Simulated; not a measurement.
# Sr2Cu3Cl2O4, PBE: a self-consistent calculation at fixed positions

Program: an electronic-structure code (development build), plane waves with its own PAW datasets. The cell matches entry 2002173 of the Crystallography Open Database, at 0.986 times its volume per atom.

## Input

Lengths are in Å, energies in eV and positions fractional. Keys for the starting density, mixing and convergence are left out.

```yaml
crystal:
  lattice:
    - [0.0, 5.436576, 0.0]
    - [5.436576, 0.0, 0.0]
    - [2.718288, 2.718288, -6.266197]
  atoms:
    - { symbol: Sr, position: [0.362, 0.362, 0.276] }
    - { symbol: Sr, position: [0.638, 0.638, 0.724] }
    - { symbol: Cu, position: [0.5, 0.0, 0.0] }
    - { symbol: Cu, position: [0.0, 0.5, 0.0] }
    - { symbol: Cu, position: [0.0, 0.0, 0.0] }
    - { symbol: Cl, position: [0.75, 0.25, 0.5] }
    - { symbol: Cl, position: [0.25, 0.75, 0.5] }
    - { symbol: O, position: [0.25, 0.25, 0.0] }
    - { symbol: O, position: [0.25, 0.75, 0.0] }
    - { symbol: O, position: [0.75, 0.75, 0.0] }
    - { symbol: O, position: [0.75, 0.25, 0.0] }
kpoints:
  mp_grid: { grid: [4, 4, 3], shift: [0.0, 0.0, 0.5] }
magnetization:
  spin_polarized: false
scf:
  occupations: { method: fermi_dirac, width: 0.0365 }
  lower_state_search: "off"
hamiltonian:
  pseudopotentials: { kind: paw }
  xc: pbe
basis:
  ecutwfc: 420
```

## Result

- Free energy: -31399.2157 eV per cell, -2854.4742 eV per atom (its zero depends on the PAW datasets)
- Energy extrapolated to zero smearing: -31399.2015 eV per cell
- Valence electrons: 115
- k-points at the start of the run: 17
- Spin: not polarised

Electrons near each atom are the smooth valence density's integral over a sphere (radii in Å: Sr 1.40, Cu 1.40, Cl 1.28, O 0.95). The spheres may overlap, only waves up to 11 Å⁻¹ are summed, and the values aren't ionic charges.

| Atom | Electrons |
|---|---|
| Sr 1 | 8.07 |
| Sr 2 | 8.07 |
| Cu 3 | 19.29 |
| Cu 4 | 19.29 |
| Cu 5 | 19.26 |
| Cl 6 | 6.24 |
| Cl 7 | 6.24 |
| O 8 | 5.68 |
| O 9 | 5.69 |
| O 10 | 5.68 |
| O 11 | 5.69 |

Long-wave Fourier components of the smooth valence density, as its integral over the cell times exp(-iG·r), in electrons:

| h k l | d, Å | Re | Im |
|---|---|---|---|
| 0 0 1 | 6.266 | 61.0 | 0.00 |
| 0 1 0 | 4.987 | 7.67 | 0.00 |
| 0 1 1 | 4.987 | 7.67 | 0.00 |
| 1 0 0 | 4.987 | 7.67 | 0.00 |
| 1 0 1 | 4.987 | 7.67 | 0.00 |
| 1 1 1 | 3.844 | -13.5 | 0.00 |
| 1 -1 0 | 3.844 | -13.5 | 0.00 |
| 0 1 2 | 3.312 | 23.9 | 0.00 |
| 0 1 -1 | 3.312 | 23.9 | 0.00 |
| 1 0 2 | 3.312 | 23.9 | 0.00 |
| 1 0 -1 | 3.312 | 23.9 | 0.00 |
| 1 1 0 | 3.277 | -8.68 | 0.00 |
| 1 1 2 | 3.277 | -8.68 | 0.00 |
| 1 -1 1 | 3.277 | -8.68 | 0.00 |

This state isn't known to be the ground state.
